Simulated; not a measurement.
# Pd2In4, r2SCAN: a self-consistent calculation at fixed positions

Program: an electronic-structure code (development build), plane waves with its own PAW datasets. The cell is disordered. It was generated, and needn't be a real material.

## Input

Lengths are in Å, energies in eV and positions fractional. Keys for the starting density, mixing and convergence are left out.

```yaml
crystal:
  lattice:
    - [5.125754, -0.458061, 0.702981]
    - [-0.45954, 5.386589, -0.191413]
    - [0.094139, -0.584075, 4.851582]
  atoms:
    - { symbol: Pd, position: [0.033611, 0.485914, 0.616666] }
    - { symbol: Pd, position: [0.807227, 0.217826, 0.084779] }
    - { symbol: In, position: [0.615656, 0.807185, 0.704089] }
    - { symbol: In, position: [0.336819, 0.471455, 0.081781] }
    - { symbol: In, position: [0.20285, 0.008695, 0.543524] }
    - { symbol: In, position: [0.877924, 0.73802, 0.149923] }
kpoints:
  mp_grid: { grid: [4, 4, 4], shift: [0.5, 0.5, 0.5] }
magnetization:
  spin_polarized: false
scf:
  occupations: { method: fermi_dirac, width: 0.088 }
  lower_state_search: "off"
hamiltonian:
  pseudopotentials: { kind: paw }
  xc: r2scan
basis:
  ecutwfc: 500
```

## Result

- Free energy: -36419.4106 eV per cell, -6069.9018 eV per atom (its zero depends on the PAW datasets)
- Energy extrapolated to zero smearing: -36419.3765 eV per cell
- Valence electrons: 88
- k-points at the start of the run: 32
- Spin: not polarised

Electrons near each atom are the smooth valence density's integral over a sphere (radii in Å: Pd 1.40, In 1.40). The spheres may overlap, only waves up to 11 Å⁻¹ are summed, and the values aren't ionic charges.

| Atom | Electrons |
|---|---|
| Pd 1 | 17.26 |
| Pd 2 | 17.24 |
| In 3 | 11.54 |
| In 4 | 11.47 |
| In 5 | 11.45 |
| In 6 | 11.63 |

Long-wave Fourier components of the smooth valence density, as its integral over the cell times exp(-iG·r), in electrons:

| h k l | d, Å | Re | Im |
|---|---|---|---|
| 0 1 0 | 5.279 | -9.26 | 1.38 |
| 1 0 0 | 5.062 | 17.7 | 6.46 |
| 0 0 1 | 4.780 | 3.93 | 1.72 |
| 1 -1 0 | 3.974 | -6.60 | 11.3 |
| 0 1 -1 | 3.799 | 2.24 | -8.53 |
| 1 0 1 | 3.748 | -0.34 | 14.4 |
| 1 -1 1 | 3.427 | -2.47 | 3.97 |
| 1 1 0 | 3.400 | -8.67 | 0.95 |
| 0 1 1 | 3.333 | -11.5 | -8.27 |
| 1 0 -1 | 3.255 | -11.8 | 17.1 |
| 1 1 1 | 2.784 | 26.9 | -1.82 |
| 1 -1 -1 | 2.784 | 8.95 | 13.8 |
| 1 1 -1 | 2.757 | 6.42 | 28.5 |
| 0 2 0 | 2.639 | 1.94 | 2.72 |

This state isn't known to be the ground state.
